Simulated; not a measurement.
# Te8Ba2Ga4, r2SCAN: a self-consistent calculation at fixed positions

Program: an electronic-structure code (development build), plane waves with its own PAW datasets. The cell is a known structure type with other elements put in, at an estimated volume. It was generated, and needn't be a real material.

## Input

Lengths are in Å, energies in eV and positions fractional. Keys for the starting density, mixing and convergence are left out.

```yaml
crystal:
  lattice:
    - [3.277201, 5.650498, 0.0]
    - [3.277201, -5.650498, 0.0]
    - [0.0, 0.0, -11.313638]
  atoms:
    - { symbol: Te, position: [0.6628, 0.8064, 0.0] }
    - { symbol: Te, position: [0.3372, 0.1936, 0.0] }
    - { symbol: Te, position: [0.8064, 0.6628, 0.5] }
    - { symbol: Te, position: [0.1936, 0.3372, 0.5] }
    - { symbol: Ba, position: [0.5, 0.5, 0.75] }
    - { symbol: Ba, position: [0.5, 0.5, 0.25] }
    - { symbol: Te, position: [0.5, 0.0, 0.6784] }
    - { symbol: Te, position: [0.0, 0.5, 0.8216] }
    - { symbol: Te, position: [0.5, 0.0, 0.3216] }
    - { symbol: Te, position: [0.0, 0.5, 0.1784] }
    - { symbol: Ga, position: [0.237, 0.7596, 0.0] }
    - { symbol: Ga, position: [0.763, 0.2404, 0.0] }
    - { symbol: Ga, position: [0.7596, 0.237, 0.5] }
    - { symbol: Ga, position: [0.2404, 0.763, 0.5] }
kpoints:
  mp_grid: { grid: [3, 3, 2], shift: [0.5, 0.5, 0.0] }
magnetization:
  spin_polarized: false
scf:
  occupations: { method: fermi_dirac }
  lower_state_search: "off"
hamiltonian:
  pseudopotentials: { kind: paw }
  xc: r2scan
basis:
  ecutwfc: 500
```

## Result

- Free energy: -83060.2266 eV per cell, -5932.8733 eV per atom (its zero depends on the PAW datasets)
- Energy extrapolated to zero smearing: -83060.2213 eV per cell
- Valence electrons: 200
- k-points at the start of the run: 8
- Spin: not polarised

Electrons near each atom are the smooth valence density's integral over a sphere (radii in Å: Te 1.40, Ba 1.40, Ga 1.40). The spheres may overlap, only waves up to 11 Å⁻¹ are summed, and the values aren't ionic charges.

| Atom | Electrons |
|---|---|
| Te 1 | 14.26 |
| Te 2 | 14.26 |
| Te 3 | 14.26 |
| Te 4 | 14.26 |
| Ba 5 | 7.42 |
| Ba 6 | 7.42 |
| Te 7 | 14.26 |
| Te 8 | 14.26 |
| Te 9 | 14.26 |
| Te 10 | 14.26 |
| Ga 11 | 12.11 |
| Ga 12 | 12.11 |
| Ga 13 | 12.11 |
| Ga 14 | 12.11 |

Long-wave Fourier components of the smooth valence density, as the integral over the cell of the density times exp(-iG·r), in electrons:

| h k l | d, Å | Re | Im |
|---|---|---|---|
| 0 1 0 | 5.670 | -15.5 | 0.00 |
| 1 0 0 | 5.670 | -15.5 | 0.00 |
| 0 0 2 | 5.657 | 52.1 | 0.00 |
| 1 -1 0 | 5.651 | -51.7 | 0.00 |
| 0 1 1 | 5.069 | -0.52 | 0.00 |
| 0 1 -1 | 5.069 | -0.52 | 0.00 |
| 1 0 1 | 5.069 | 0.52 | 0.00 |
| 1 0 -1 | 5.069 | 0.52 | 0.00 |
| 0 1 2 | 4.005 | 9.27 | 0.00 |
| 0 1 -2 | 4.005 | 9.27 | 0.00 |
| 1 0 2 | 4.005 | 9.27 | 0.00 |
| 1 0 -2 | 4.005 | 9.27 | 0.00 |
| 1 -1 2 | 3.998 | 6.30 | 0.00 |
| 1 -1 -2 | 3.998 | 6.30 | 0.00 |

This state isn't known to be the ground state.
